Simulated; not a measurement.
# Ag2Co2As2F2, r2SCAN: a self-consistent calculation at fixed positions

Program: an electronic-structure code (development build), plane waves with its own PAW datasets. The cell is a known structure type with other elements put in, at an estimated volume. It was generated, and needn't be a real material.

## Input

Lengths are in Å, energies in eV and positions fractional. Keys for the starting density, mixing and convergence are left out.

```yaml
crystal:
  lattice:
    - [3.799293, 0.0, 0.0]
    - [0.0, 3.799293, 0.0]
    - [0.0, 0.0, 7.920497]
  atoms:
    - { symbol: Ag, position: [0.25, 0.25, 0.13964] }
    - { symbol: Ag, position: [0.75, 0.75, 0.86036] }
    - { symbol: Co, position: [0.75, 0.25, 0.5] }
    - { symbol: Co, position: [0.25, 0.75, 0.5] }
    - { symbol: As, position: [0.25, 0.25, 0.65602] }
    - { symbol: As, position: [0.75, 0.75, 0.34398] }
    - { symbol: F, position: [0.75, 0.25, 0.0] }
    - { symbol: F, position: [0.25, 0.75, 0.0] }
kpoints:
  mp_grid: { grid: [5, 5, 3], shift: [0.0, 0.0, 0.0] }
magnetization:
  spin_polarized: false
scf:
  occupations: { method: fermi_dirac, width: 0.0181 }
  lower_state_search: "off"
hamiltonian:
  pseudopotentials: { kind: paw }
  xc: r2scan
basis:
  ecutwfc: 500
```

## Result

- Free energy: -36817.8513 eV per cell, -4602.2314 eV per atom (its zero depends on the PAW datasets)
- Energy extrapolated to zero smearing: -36817.8506 eV per cell
- Valence electrons: 116
- k-points at the start of the run: 12
- Spin: not polarised

Electrons near each atom are the smooth valence density's integral over a sphere (radii in Å: Ag 1.40, Co 1.39, As 1.40, F 0.96). The spheres may overlap, only waves up to 11 Å⁻¹ are summed, and the values aren't ionic charges.

| Atom | Electrons |
|---|---|
| Ag 1 | 18.00 |
| Ag 2 | 18.00 |
| Co 3 | 17.22 |
| Co 4 | 17.22 |
| As 5 | 14.39 |
| As 6 | 14.39 |
| F 7 | 6.78 |
| F 8 | 6.78 |

Long-wave Fourier components of the smooth valence density, as its integral over the cell times exp(-iG·r), in electrons:

| h k l | d, Å | Re | Im |
|---|---|---|---|
| 0 0 1 | 7.920 | -11.6 | 0.00 |
| 0 0 2 | 3.960 | 26.2 | 0.00 |
| 0 1 1 | 3.426 | -3.20 | 0.00 |
| 0 1 -1 | 3.426 | 3.20 | 0.00 |
| 1 0 1 | 3.426 | -3.20 | 0.00 |
| 1 0 -1 | 3.426 | 3.20 | 0.00 |
| 0 1 2 | 2.742 | -40.7 | 0.00 |
| 0 1 -2 | 2.742 | 40.7 | 0.00 |
| 1 0 2 | 2.742 | -40.7 | 0.00 |
| 1 0 -2 | 2.742 | 40.7 | 0.00 |
| 1 1 0 | 2.687 | -7.78 | 0.00 |
| 1 -1 0 | 2.687 | 7.78 | 0.00 |
| 0 0 3 | 2.640 | -15.4 | 0.00 |
| 1 1 1 | 2.544 | -17.3 | 0.00 |

This state isn't known to be the ground state.
